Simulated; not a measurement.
# CeS2Pt, PBE +U: a self-consistent calculation at fixed positions

Program: an electronic-structure code (development build), plane waves with its own PAW datasets. The cell is a known structure type with other elements put in, then strained and with its atoms displaced. It was generated, and needn't be a real material.

## Input

Lengths are in Å, energies in eV and positions fractional. Keys for the starting density, mixing and convergence are left out.

```yaml
crystal:
  lattice:
    - [1.977527, 3.448443, 0.012978]
    - [-1.956043, 3.43604, 0.009532]
    - [-0.000983, -2.27153, 7.044262]
  atoms:
    - { symbol: Ce, position: [0.490572, 0.473324, 0.488147] }
    - { symbol: S, position: [0.25532, 0.191237, 0.706435] }
    - { symbol: S, position: [0.79007, 0.756832, 0.342682] }
    - { symbol: Pt, position: [0.040659, 0.938945, 0.016876] }
kpoints:
  mp_grid: { grid: [5, 5, 3], shift: [0.5, 0.5, 0.5] }
magnetization:
  spin_polarized: true
scf:
  occupations: { method: methfessel_paxton, width: 0.044 }
hamiltonian:
  pseudopotentials: { kind: paw }
  xc: pbe
  hubbard: { projectors: atomic, sites: [{ species: Ce, l: f, u_eff: 6.0 }] }
basis:
  ecutwfc: 420
```

## Result

- Free energy: -20901.6660 eV per cell, -5225.4165 eV per atom (its zero depends on the PAW datasets)
- Energy extrapolated to zero smearing: -20901.6660 eV per cell
- Valence electrons: 42
- k-points at the start of the run: 38
- Spin: collinear
- Total spin moment of the cell: about 0.0 μB

Electrons near each atom are the smooth valence density's integral over a sphere (radii in Å: Ce 1.40, S 1.32, Pt 1.40). The spheres may overlap, only waves up to 11 Å⁻¹ are summed, and the values aren't ionic charges. The spin moments are the program's own, from other spheres that don't overlap.

| Atom | Electrons | Spin moment, μB |
|---|---|---|
| Ce 1 | 9.61 | 0.83 |
| S 2 | 5.31 | -0.17 |
| S 3 | 5.61 | -0.10 |
| Pt 4 | 16.44 | -0.57 |

Eigenvalues of the Hubbard occupation matrices (spin up; spin down):

- Ce 1 4f: 0.00 0.01 0.01 0.02 0.03 0.03 0.92; 0.00 0.01 0.01 0.02 0.03 0.03 0.04

Long-wave Fourier components of the smooth valence density, as its integral over the cell times exp(-iG·r), in electrons:

| h k l | d, Å | Re | Im |
|---|---|---|---|
| 0 0 1 | 7.052 | 2.19 | -1.75 |
| 0 0 2 | 3.526 | 13.8 | -0.42 |
| 1 1 -1 | 3.394 | 6.97 | 2.04 |
| 1 0 0 | 3.383 | 6.83 | -3.43 |
| 0 1 0 | 3.364 | 6.99 | 3.82 |
| 1 1 0 | 3.280 | 10.9 | 2.57 |
| 1 0 -1 | 3.253 | 11.0 | -1.87 |
| 0 1 -1 | 3.240 | 9.82 | 4.11 |
| 1 0 1 | 2.881 | 18.0 | -4.39 |
| 1 1 -2 | 2.876 | 18.0 | 5.19 |
| 0 1 1 | 2.866 | 18.0 | 3.88 |
| 1 1 1 | 2.679 | 9.10 | -1.27 |
| 1 0 -2 | 2.656 | 8.86 | 0.37 |
| 0 1 -2 | 2.651 | 6.62 | 6.49 |

This state isn't known to be the ground state. An open f shell has many self-consistent states, and a run often ends in a higher one.
